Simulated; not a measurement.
# GaBaGeS, r2SCAN: a self-consistent calculation at fixed positions

Program: an electronic-structure code (development build), plane waves with its own PAW datasets. The cell is a known structure type with other elements put in, at an estimated volume. It was generated, and needn't be a real material.

## Input

Lengths are in Å, energies in eV and positions fractional. Keys for the starting density, mixing and convergence are left out.

```yaml
crystal:
  lattice:
    - [2.306993, 3.995825, 0.0]
    - [-2.306993, 3.995825, 0.0]
    - [0.0, 0.0, 5.555489]
  atoms:
    - { symbol: Ga, position: [0.6667, 0.6666, 0.5506] }
    - { symbol: Ba, position: [0.0, 0.0, 0.0] }
    - { symbol: Ge, position: [0.3333, 0.3334, 0.4463] }
    - { symbol: S, position: [0.6667, 0.6666, 0.883] }
kpoints:
  mp_grid: { grid: [5, 5, 3], shift: [0.0, 0.0, 0.0] }
magnetization:
  spin_polarized: false
scf:
  occupations: { method: fermi_dirac, width: 0.1011 }
  lower_state_search: "off"
hamiltonian:
  pseudopotentials: { kind: paw }
  xc: r2scan
basis:
  ecutwfc: 500
```

## Result

- Free energy: -14964.0060 eV per cell, -3741.0015 eV per atom (its zero depends on the PAW datasets)
- Energy extrapolated to zero smearing: -14963.9474 eV per cell
- Valence electrons: 43
- k-points at the start of the run: 24
- Spin: not polarised

Electrons near each atom are the smooth valence density's integral over a sphere (radii in Å: Ga 1.40, Ba 1.40, Ge 1.40, S 1.32). The spheres may overlap, only waves up to 11 Å⁻¹ are summed, and the values aren't ionic charges.

| Atom | Electrons |
|---|---|
| Ga 1 | 12.61 |
| Ba 2 | 7.48 |
| Ge 3 | 12.73 |
| S 4 | 6.02 |

Long-wave Fourier components of the smooth valence density, as its integral over the cell times exp(-iG·r), in electrons:

| h k l | d, Å | Re | Im |
|---|---|---|---|
| 0 0 1 | 5.556 | -12.0 | 2.65 |
| 0 1 0 | 3.996 | -7.54 | 2.71 |
| 1 0 0 | 3.996 | -7.52 | 2.71 |
| 1 1 0 | 3.996 | -7.52 | -2.71 |
| 0 1 1 | 3.244 | 4.81 | 1.65 |
| 0 1 -1 | 3.244 | 19.3 | 3.30 |
| 1 0 1 | 3.244 | 4.80 | 1.65 |
| 1 0 -1 | 3.244 | 19.3 | 3.30 |
| 1 1 1 | 3.244 | 19.3 | -3.30 |
| 1 1 -1 | 3.244 | 4.80 | -1.65 |
| 0 0 2 | 2.778 | 17.4 | 3.10 |
| 1 2 0 | 2.307 | 18.9 | 0.00 |
| 1 -1 0 | 2.307 | 18.9 | 0.00 |
| 2 1 0 | 2.307 | 18.9 | 0.00 |

This state isn't known to be the ground state.
